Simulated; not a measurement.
# Si2Te4K2, r2SCAN: a self-consistent calculation at fixed positions

Program: an electronic-structure code (development build), plane waves with its own PAW datasets. The cell is a known structure type with other elements put in, then strained and with its atoms displaced. It was generated, and needn't be a real material.

## Input

Lengths are in Å, energies in eV and positions fractional. Keys for the starting density, mixing and convergence are left out.

```yaml
crystal:
  lattice:
    - [-4.30251, 4.117063, 3.65527]
    - [4.319712, -4.219545, 3.793255]
    - [4.238192, 4.155227, -3.773423]
  atoms:
    - { symbol: Si, position: [0.759495, 0.245995, 0.500244] }
    - { symbol: Si, position: [0.248344, 0.765352, 0.507759] }
    - { symbol: Te, position: [0.672112, 0.1776, 0.844643] }
    - { symbol: Te, position: [0.156968, 0.302283, 0.488035] }
    - { symbol: Te, position: [0.341149, 0.820185, 0.149304] }
    - { symbol: Te, position: [0.794583, 0.654688, 0.487795] }
    - { symbol: K, position: [0.242043, 0.251862, 0.994009] }
    - { symbol: K, position: [0.746219, 0.741681, 0.000832] }
kpoints:
  mp_grid: { grid: [4, 3, 3], shift: [0.5, 0.0, 0.0] }
magnetization:
  spin_polarized: false
scf:
  occupations: { method: fermi_dirac }
  lower_state_search: "off"
hamiltonian:
  pseudopotentials: { kind: paw }
  xc: r2scan
basis:
  ecutwfc: 500
```

## Result

- Free energy: -32345.6737 eV per cell, -4043.2092 eV per atom (its zero depends on the PAW datasets)
- Energy extrapolated to zero smearing: -32345.6395 eV per cell
- Valence electrons: 90
- k-points at the start of the run: 18
- Spin: not polarised

Electrons near each atom are the smooth valence density's integral over a sphere (radii in Å: Si 1.40, Te 1.40, K 1.40). The spheres may overlap, only waves up to 11 Å⁻¹ are summed, and the values aren't ionic charges.

| Atom | Electrons |
|---|---|
| Si 1 | 2.93 |
| Si 2 | 2.84 |
| Te 3 | 14.09 |
| Te 4 | 14.08 |
| Te 5 | 14.08 |
| Te 6 | 14.06 |
| K 7 | 7.84 |
| K 8 | 7.84 |

Long-wave Fourier components of the smooth valence density, as its integral over the cell times exp(-iG·r), in electrons:

| h k l | d, Å | Re | Im |
|---|---|---|---|
| 1 -1 0 | 5.992 | -0.91 | 1.82 |
| 0 0 1 | 5.902 | -2.31 | -1.42 |
| 0 1 0 | 5.629 | -0.43 | -1.54 |
| 0 1 -1 | 5.612 | -2.08 | 0.87 |
| 1 0 -1 | 5.605 | -0.62 | -1.54 |
| 1 0 0 | 5.458 | -2.07 | 2.25 |
| 1 -1 -1 | 4.279 | -13.6 | 2.03 |
| 1 -1 1 | 4.135 | -10.2 | -0.65 |
| 1 1 -1 | 3.723 | 28.8 | 3.08 |
| 1 -2 0 | 3.425 | -29.1 | 2.83 |
| 1 -2 1 | 3.383 | 31.0 | -1.29 |
| 1 0 -2 | 3.381 | 28.9 | -1.65 |
| 2 -1 -1 | 3.379 | -26.2 | -1.11 |
| 0 1 1 | 3.356 | 29.1 | 2.47 |

This state isn't known to be the ground state.
